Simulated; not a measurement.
# O8Al4Ca2, r2SCAN: a self-consistent calculation at fixed positions

Program: an electronic-structure code (development build), plane waves with its own PAW datasets. The cell is strained, with displaced atoms. It was generated, and needn't be a real material.

## Input

Lengths are in Å, energies in eV and positions fractional. Keys for the starting density, mixing and convergence are left out.

```yaml
crystal:
  lattice:
    - [5.582774, 0.068805, 0.028431]
    - [0.046597, 3.866584, 0.010325]
    - [-1.361138, 0.00177, 7.107537]
  atoms:
    - { symbol: O, position: [0.653303, 0.20876, 0.072952] }
    - { symbol: O, position: [0.351316, 0.73895, 0.920508] }
    - { symbol: O, position: [0.151784, 0.277771, 0.082582] }
    - { symbol: O, position: [0.866119, 0.742332, 0.943367] }
    - { symbol: Al, position: [0.32707, 0.250703, 0.884082] }
    - { symbol: Al, position: [0.642074, 0.760475, 0.11355] }
    - { symbol: Ca, position: [0.718232, 0.214967, 0.428574] }
    - { symbol: Ca, position: [0.258166, 0.756636, 0.550605] }
    - { symbol: O, position: [0.524137, 0.253248, 0.694311] }
    - { symbol: O, position: [0.433118, 0.77614, 0.294493] }
    - { symbol: O, position: [0.050045, 0.250484, 0.7292] }
    - { symbol: O, position: [0.892496, 0.758136, 0.334673] }
    - { symbol: Al, position: [0.86674, 0.262777, 0.861339] }
    - { symbol: Al, position: [0.156552, 0.747002, 0.144587] }
kpoints:
  mp_grid: { grid: [4, 5, 3], shift: [0.0, 0.5, 0.5] }
magnetization:
  spin_polarized: false
scf:
  occupations: { method: fermi_dirac }
  lower_state_search: "off"
hamiltonian:
  pseudopotentials: { kind: paw }
  xc: r2scan
basis:
  ecutwfc: 500
```

## Result

- Free energy: -10375.8772 eV per cell, -741.1341 eV per atom (its zero depends on the PAW datasets)
- Energy extrapolated to zero smearing: -10375.8772 eV per cell
- Valence electrons: 80
- k-points at the start of the run: 31
- Spin: not polarised

Electrons near each atom are the smooth valence density's integral over a sphere (radii in Å: O 0.95, Al 1.40, Ca 1.40). The spheres may overlap, only waves up to 11 Å⁻¹ are summed, and the values aren't ionic charges.

| Atom | Electrons |
|---|---|
| O 1 | 5.88 |
| O 2 | 5.88 |
| O 3 | 5.89 |
| O 4 | 5.87 |
| Al 5 | 4.05 |
| Al 6 | 3.91 |
| Ca 7 | 8.60 |
| Ca 8 | 8.52 |
| O 9 | 5.76 |
| O 10 | 5.89 |
| O 11 | 6.02 |
| O 12 | 5.78 |
| Al 13 | 4.30 |
| Al 14 | 3.55 |

Long-wave Fourier components of the smooth valence density, as its integral over the cell times exp(-iG·r), in electrons:

| h k l | d, Å | Re | Im |
|---|---|---|---|
| 0 0 1 | 7.114 | 3.45 | -1.07 |
| 1 0 0 | 5.487 | -2.32 | -0.40 |
| 1 0 -1 | 4.790 | -5.02 | -2.29 |
| 1 0 1 | 4.005 | 9.49 | 0.65 |
| 0 1 0 | 3.866 | 2.54 | 0.28 |
| 0 0 2 | 3.557 | 5.58 | 2.94 |
| 0 1 1 | 3.404 | 5.34 | -3.61 |
| 0 1 -1 | 3.389 | -9.15 | 0.55 |
| 1 0 -2 | 3.271 | 9.50 | -0.70 |
| 1 1 0 | 3.198 | 8.01 | 3.17 |
| 1 -1 0 | 3.124 | -11.7 | 2.13 |
| 1 1 -1 | 3.035 | -11.4 | -2.63 |
| 1 -1 -1 | 2.982 | 7.41 | 1.49 |
| 1 1 1 | 2.811 | -8.56 | -0.02 |

This state isn't known to be the ground state.
